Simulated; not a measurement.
# Cu2Ge8Zr4, PBE: a self-consistent calculation at fixed positions

Program: an electronic-structure code (development build), plane waves with its own PAW datasets. The cell is a known structure type with other elements put in, then strained and with its atoms displaced. It was generated, and needn't be a real material.

## Input

Lengths are in Å, energies in eV and positions fractional. Keys for the starting density, mixing and convergence are left out.

```yaml
crystal:
  lattice:
    - [3.791794, -0.036436, 0.004741]
    - [2.055583, -16.842011, 0.211906]
    - [-0.004729, 0.047696, -3.757246]
  atoms:
    - { symbol: Cu, position: [0.702326, 0.487639, 0.6191] }
    - { symbol: Cu, position: [0.205506, 0.505793, 0.225385] }
    - { symbol: Ge, position: [0.49019, 0.062477, 0.804198] }
    - { symbol: Ge, position: [0.587296, 0.941391, 0.299363] }
    - { symbol: Ge, position: [0.17956, 0.604801, 0.745948] }
    - { symbol: Ge, position: [0.811457, 0.381474, 0.180902] }
    - { symbol: Ge, position: [0.892787, 0.209435, 0.78414] }
    - { symbol: Ge, position: [0.119539, 0.779972, 0.340911] }
    - { symbol: Ge, position: [0.633181, 0.762211, 0.782993] }
    - { symbol: Ge, position: [0.414516, 0.226585, 0.189468] }
    - { symbol: Zr, position: [0.361497, 0.337921, 0.836662] }
    - { symbol: Zr, position: [0.64864, 0.650136, 0.244433] }
    - { symbol: Zr, position: [0.031593, 0.908515, 0.727489] }
    - { symbol: Zr, position: [0.927638, 0.081308, 0.285062] }
kpoints:
  mp_grid: { grid: [5, 1, 5], shift: [0.0, 0.0, 0.5] }
magnetization:
  spin_polarized: false
scf:
  occupations: { method: fermi_dirac }
  lower_state_search: "off"
hamiltonian:
  pseudopotentials: { kind: paw }
  xc: pbe
basis:
  ecutwfc: 420
```

## Result

- Free energy: -64347.7919 eV per cell, -4596.2708 eV per atom (its zero depends on the PAW datasets)
- Energy extrapolated to zero smearing: -64347.7142 eV per cell
- Valence electrons: 198
- k-points at the start of the run: 13
- Spin: not polarised

Electrons near each atom are the smooth valence density's integral over a sphere (radii in Å: Cu 1.40, Ge 1.40, Zr 1.40). The spheres may overlap, only waves up to 11 Å⁻¹ are summed, and the values aren't ionic charges.

| Atom | Electrons |
|---|---|
| Cu 1 | 18.58 |
| Cu 2 | 18.62 |
| Ge 3 | 13.24 |
| Ge 4 | 13.30 |
| Ge 5 | 13.18 |
| Ge 6 | 13.39 |
| Ge 7 | 13.22 |
| Ge 8 | 13.17 |
| Ge 9 | 13.15 |
| Ge 10 | 13.39 |
| Zr 11 | 10.53 |
| Zr 12 | 10.23 |
| Zr 13 | 10.27 |
| Zr 14 | 10.23 |

Long-wave Fourier components of the smooth valence density, as its integral over the cell times exp(-iG·r), in electrons:

| h k l | d, Å | Re | Im |
|---|---|---|---|
| 0 1 0 | 16.817 | -16.9 | -1.53 |
| 0 2 0 | 8.409 | 12.1 | -1.93 |
| 0 3 0 | 5.606 | -17.2 | -1.23 |
| 0 4 0 | 4.204 | 25.7 | 0.75 |
| 1 1 0 | 3.775 | -0.92 | 10.6 |
| 1 0 0 | 3.759 | -7.13 | 9.18 |
| 0 0 1 | 3.756 | -0.44 | -3.01 |
| 0 1 -1 | 3.686 | 3.70 | -21.9 |
| 0 1 1 | 3.647 | 0.27 | -12.8 |
| 1 2 0 | 3.612 | -11.2 | 3.08 |
| 1 -1 0 | 3.571 | -11.7 | 2.20 |
| 0 2 -1 | 3.462 | -24.4 | 3.76 |
| 0 2 1 | 3.398 | -3.18 | -8.59 |
| 0 5 0 | 3.364 | -2.96 | 4.03 |

This state isn't known to be the ground state.
